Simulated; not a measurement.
# Ir4B4Ga2, LDA: a self-consistent calculation at fixed positions

Program: an electronic-structure code (development build), plane waves with its own PAW datasets. The cell is a known structure type with other elements put in, at an estimated volume. It was generated, and needn't be a real material.

## Input

Lengths are in Å, energies in eV and positions fractional. Keys for the starting density, mixing and convergence are left out.

```yaml
crystal:
  lattice:
    - [0.0, 4.322587, 2.774033]
    - [0.0, -4.322587, 2.774033]
    - [4.906061, 0.0, -2.774033]
  atoms:
    - { symbol: Ir, position: [0.74566, 0.49566, 0.99132] }
    - { symbol: Ir, position: [0.00434, 0.75434, 0.50868] }
    - { symbol: Ir, position: [0.25434, 0.50434, 0.00868] }
    - { symbol: Ir, position: [0.99566, 0.24566, 0.49132] }
    - { symbol: B, position: [0.697, 0.803, 0.25] }
    - { symbol: B, position: [0.053, 0.447, 0.25] }
    - { symbol: B, position: [0.303, 0.197, 0.75] }
    - { symbol: B, position: [0.947, 0.553, 0.75] }
    - { symbol: Ga, position: [0.375, 0.125, 0.25] }
    - { symbol: Ga, position: [0.625, 0.875, 0.75] }
kpoints:
  mp_grid: { grid: [4, 4, 4], shift: [0.5, 0.5, 0.5] }
magnetization:
  spin_polarized: false
scf:
  occupations: { method: fermi_dirac }
  lower_state_search: "off"
hamiltonian:
  pseudopotentials: { kind: paw }
  xc: lda
basis:
  ecutwfc: 420
```

## Result

- Free energy: -54663.8468 eV per cell, -5466.3847 eV per atom (its zero depends on the PAW datasets)
- Energy extrapolated to zero smearing: -54663.7860 eV per cell
- Valence electrons: 106
- k-points at the start of the run: 15
- Spin: not polarised

Electrons near each atom are the smooth valence density's integral over a sphere (radii in Å: Ir 1.40, B 1.15, Ga 1.40). The spheres may overlap, only waves up to 11 Å⁻¹ are summed, and the values aren't ionic charges.

| Atom | Electrons |
|---|---|
| Ir 1 | 17.10 |
| Ir 2 | 17.10 |
| Ir 3 | 17.10 |
| Ir 4 | 17.10 |
| B 5 | 3.98 |
| B 6 | 3.98 |
| B 7 | 3.98 |
| B 8 | 3.98 |
| Ga 9 | 11.89 |
| Ga 10 | 11.89 |

Long-wave Fourier components of the smooth valence density, as its integral over the cell times exp(-iG·r), in electrons:

| h k l | d, Å | Re | Im |
|---|---|---|---|
| 0 1 0 | 4.216 | -12.5 | 0.00 |
| 0 1 -1 | 4.216 | -12.5 | 0.00 |
| 1 0 0 | 4.216 | 12.5 | 0.00 |
| 1 0 -1 | 4.216 | -12.5 | 0.00 |
| 1 -1 1 | 3.243 | -12.5 | 0.00 |
| 1 -1 -1 | 3.243 | 12.5 | 0.00 |
| 0 1 1 | 2.679 | -29.6 | 0.00 |
| 0 1 -2 | 2.679 | -29.6 | 0.00 |
| 1 0 1 | 2.679 | -29.6 | 0.00 |
| 1 0 -2 | 2.679 | 29.6 | 0.00 |
| 1 -2 0 | 2.475 | -1.44 | 0.00 |
| 1 -2 1 | 2.475 | 1.44 | 0.00 |
| 2 -1 0 | 2.475 | 1.44 | 0.00 |
| 2 -1 -1 | 2.475 | 1.44 | 0.00 |

This state isn't known to be the ground state.
